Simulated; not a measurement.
# K2B2S6Mg, a composed functional: a self-consistent calculation at fixed positions

Program: an electronic-structure code (development build), plane waves with its own PAW datasets. The cell is a known structure type with other elements put in, at an estimated volume. It was generated, and needn't be a real material.

## Input

Lengths are in Å, energies in eV and positions fractional. Keys for the starting density, mixing and convergence are left out.

```yaml
crystal:
  lattice:
    - [3.028979, 5.246341, 0.0]
    - [-3.028979, 5.246341, 0.0]
    - [0.0, -3.497561, 6.243529]
  atoms:
    - { symbol: K, position: [0.22414, 0.22414, 0.67242] }
    - { symbol: K, position: [0.77586, 0.77586, 0.32758] }
    - { symbol: B, position: [0.4099, 0.4099, 0.2297] }
    - { symbol: B, position: [0.5901, 0.5901, 0.7703] }
    - { symbol: S, position: [0.2606, 0.7083, 0.2295] }
    - { symbol: S, position: [0.2606, 0.2606, 0.2295] }
    - { symbol: S, position: [0.7083, 0.2606, 0.2295] }
    - { symbol: S, position: [0.7394, 0.2917, 0.7705] }
    - { symbol: S, position: [0.2917, 0.7394, 0.7705] }
    - { symbol: S, position: [0.7394, 0.7394, 0.7705] }
    - { symbol: Mg, position: [0.0, 0.0, 0.0] }
kpoints:
  mp_grid: { grid: [4, 4, 3], shift: [0.0, 0.0, 0.0] }
magnetization:
  spin_polarized: false
scf:
  occupations: { method: tetrahedron }
  lower_state_search: "off"
hamiltonian:
  pseudopotentials: { kind: paw }
  xc: { exchange: r2scan, correlation: pbesol }
basis:
  ecutwfc: 500
```

## Result

- Free energy: -10788.6491 eV per cell, -980.7863 eV per atom (its zero depends on the PAW datasets)
- Valence electrons: 70
- k-points at the start of the run: 17
- Spin: not polarised

Electrons near each atom are the smooth valence density's integral over a sphere (radii in Å: K 1.40, B 1.15, S 1.32, Mg 1.40). The spheres may overlap, only waves up to 11 Å⁻¹ are summed, and the values aren't ionic charges.

| Atom | Electrons |
|---|---|
| K 1 | 7.89 |
| K 2 | 7.89 |
| B 3 | 4.72 |
| B 4 | 4.72 |
| S 5 | 5.87 |
| S 6 | 5.86 |
| S 7 | 5.87 |
| S 8 | 5.87 |
| S 9 | 5.87 |
| S 10 | 5.86 |
| Mg 11 | 9.39 |

Long-wave Fourier components of the smooth valence density, as its integral over the cell times exp(-iG·r), in electrons:

| h k l | d, Å | Re | Im |
|---|---|---|---|
| 0 0 1 | 6.244 | 6.29 | 0.00 |
| 0 1 0 | 5.052 | 3.40 | 0.00 |
| 1 0 0 | 5.052 | 3.40 | 0.00 |
| 1 1 -1 | 5.052 | 3.40 | 0.00 |
| 0 1 -1 | 4.577 | 5.60 | 0.00 |
| 1 1 0 | 4.577 | 5.61 | 0.00 |
| 1 0 -1 | 4.577 | 5.60 | 0.00 |
| 0 1 1 | 3.494 | 7.36 | 0.00 |
| 1 0 1 | 3.494 | 7.36 | 0.00 |
| 1 1 -2 | 3.494 | 7.36 | 0.00 |
| 0 0 2 | 3.122 | -18.0 | 0.00 |
| 0 1 -2 | 3.049 | 20.9 | 0.00 |
| 1 0 -2 | 3.049 | 20.9 | 0.00 |
| 1 1 1 | 3.049 | 20.9 | 0.00 |

This state isn't known to be the ground state.
